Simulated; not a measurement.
# ReO6CoSr2, a composed functional: a self-consistent calculation at fixed positions

Program: an electronic-structure code (development build), plane waves with its own PAW datasets. The cell is a known structure type with other elements put in, then strained and with its atoms displaced. It was generated, and needn't be a real material.

## Input

Lengths are in Å, energies in eV and positions fractional. Keys for the starting density, mixing and convergence are left out.

```yaml
crystal:
  lattice:
    - [0.002329, 5.570676, 0.05091]
    - [5.504649, 0.002329, -0.005978]
    - [2.75774, 2.750298, -3.861508]
  atoms:
    - { symbol: Re, position: [0.993601, 0.997735, 0.008914] }
    - { symbol: O, position: [0.237618, 0.246522, 0.004745] }
    - { symbol: O, position: [0.244022, 0.756968, 0.000664] }
    - { symbol: O, position: [0.742986, 0.750796, 0.009623] }
    - { symbol: O, position: [0.746601, 0.2482, 0.004041] }
    - { symbol: Co, position: [0.504943, 0.496726, 0.994675] }
    - { symbol: O, position: [0.250404, 0.246896, 0.508988] }
    - { symbol: O, position: [0.76169, 0.763528, 0.488427] }
    - { symbol: Sr, position: [0.753159, 0.255052, 0.497242] }
    - { symbol: Sr, position: [0.246045, 0.752225, 0.503641] }
kpoints:
  mp_grid: { grid: [4, 4, 5], shift: [0.5, 0.0, 0.0] }
magnetization:
  spin_polarized: false
scf:
  occupations: { method: fermi_dirac }
  lower_state_search: "off"
hamiltonian:
  pseudopotentials: { kind: paw }
  xc: { exchange: { rpw86: 0.24, pbe: 0.76 }, correlation: lda }
basis:
  ecutwfc: 420
```

## Result

- Free energy: -26792.5606 eV per cell, -2679.2561 eV per atom (its zero depends on the PAW datasets)
- Energy extrapolated to zero smearing: -26792.4113 eV per cell
- Valence electrons: 88
- k-points at the start of the run: 40
- Spin: not polarised

Electrons near each atom are the smooth valence density's integral over a sphere (radii in Å: Re 1.40, O 0.95, Co 1.39, Sr 1.40). The spheres may overlap, only waves up to 11 Å⁻¹ are summed, and the values aren't ionic charges.

| Atom | Electrons |
|---|---|
| Re 1 | 14.71 |
| O 2 | 5.80 |
| O 3 | 5.78 |
| O 4 | 5.78 |
| O 5 | 5.79 |
| Co 6 | 17.26 |
| O 7 | 5.78 |
| O 8 | 5.83 |
| Sr 9 | 8.04 |
| Sr 10 | 8.04 |

Long-wave Fourier components of the smooth valence density, as its integral over the cell times exp(-iG·r), in electrons:

| h k l | d, Å | Re | Im |
|---|---|---|---|
| 1 0 0 | 4.566 | -2.63 | 0.87 |
| 0 1 1 | 4.496 | -3.13 | -1.22 |
| 1 0 1 | 4.487 | -2.79 | -0.18 |
| 0 1 0 | 4.486 | -2.74 | -0.18 |
| 1 1 1 | 3.917 | 22.2 | -0.32 |
| 1 -1 0 | 3.914 | 22.1 | -0.75 |
| 0 0 1 | 3.884 | 22.2 | -0.76 |
| 2 0 1 | 2.785 | 19.3 | -1.79 |
| 1 -1 -1 | 2.777 | 19.1 | 0.25 |
| 1 1 0 | 2.774 | 19.3 | 0.23 |
| 0 2 1 | 2.752 | 19.0 | 0.45 |
| 1 1 2 | 2.742 | 19.0 | 0.56 |
| 1 -1 1 | 2.737 | 19.0 | -0.47 |
| 2 1 1 | 2.378 | -5.16 | 0.25 |

This state isn't known to be the ground state.
